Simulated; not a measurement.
# Re4Co4B4, PBE: a self-consistent calculation at fixed positions

Program: an electronic-structure code (development build), plane waves with its own PAW datasets. The cell matches entry 1511055 of the Crystallography Open Database, at 0.972 times its volume per atom.

## Input

Lengths are in Å, energies in eV and positions fractional. Keys for the starting density, mixing and convergence are left out.

```yaml
crystal:
  lattice:
    - [5.593975, 0.0, 0.0]
    - [0.0, 3.19019, 0.0]
    - [0.0, 0.0, 6.491309]
  atoms:
    - { symbol: Re, position: [0.021, 0.25, 0.18] }
    - { symbol: Re, position: [0.479, 0.75, 0.68] }
    - { symbol: Re, position: [0.521, 0.25, 0.32] }
    - { symbol: Re, position: [0.979, 0.75, 0.82] }
    - { symbol: Co, position: [0.142, 0.25, 0.561] }
    - { symbol: Co, position: [0.358, 0.75, 0.061] }
    - { symbol: Co, position: [0.642, 0.25, 0.939] }
    - { symbol: Co, position: [0.858, 0.75, 0.439] }
    - { symbol: B, position: [0.765, 0.25, 0.623] }
    - { symbol: B, position: [0.735, 0.75, 0.123] }
    - { symbol: B, position: [0.265, 0.25, 0.877] }
    - { symbol: B, position: [0.235, 0.75, 0.377] }
kpoints:
  mp_grid: { grid: [3, 6, 3], shift: [0.5, 0.0, 0.0] }
magnetization:
  spin_polarized: false
scf:
  occupations: { method: fermi_dirac }
  lower_state_search: "off"
hamiltonian:
  pseudopotentials: { kind: paw }
  xc: pbe
basis:
  ecutwfc: 420
```

## Result

- Free energy: -64603.6302 eV per cell, -5383.6358 eV per atom (its zero depends on the PAW datasets)
- Energy extrapolated to zero smearing: -64603.4879 eV per cell
- Valence electrons: 140
- k-points at the start of the run: 16
- Spin: not polarised

Electrons near each atom are the smooth valence density's integral over a sphere (radii in Å: Re 1.40, Co 1.39, B 1.15). The spheres may overlap, only waves up to 11 Å⁻¹ are summed, and the values aren't ionic charges.

| Atom | Electrons |
|---|---|
| Re 1 | 14.04 |
| Re 2 | 14.04 |
| Re 3 | 14.04 |
| Re 4 | 14.04 |
| Co 5 | 17.94 |
| Co 6 | 17.94 |
| Co 7 | 17.94 |
| Co 8 | 17.94 |
| B 9 | 3.29 |
| B 10 | 3.29 |
| B 11 | 3.29 |
| B 12 | 3.29 |

Long-wave Fourier components of the smooth valence density, as its integral over the cell times exp(-iG·r), in electrons:

| h k l | d, Å | Re | Im |
|---|---|---|---|
| 1 0 1 | 4.238 | -15.9 | 0.00 |
| 1 0 -1 | 4.238 | -15.9 | 0.00 |
| 0 0 2 | 3.246 | 15.4 | 0.00 |
| 0 1 1 | 2.863 | -6.17 | 0.00 |
| 0 1 -1 | 2.863 | 6.17 | 0.00 |
| 1 0 2 | 2.807 | -24.5 | 0.00 |
| 1 0 -2 | 2.807 | 24.5 | 0.00 |
| 2 0 0 | 2.797 | 14.1 | 0.00 |
| 2 0 1 | 2.569 | 10.0 | 0.00 |
| 2 0 -1 | 2.569 | -10.0 | 0.00 |
| 1 1 1 | 2.549 | 28.7 | 0.00 |
| 1 1 -1 | 2.549 | 28.7 | 0.00 |
| 1 -1 1 | 2.549 | -28.7 | 0.00 |
| 1 -1 -1 | 2.549 | -28.7 | 0.00 |

This state isn't known to be the ground state.
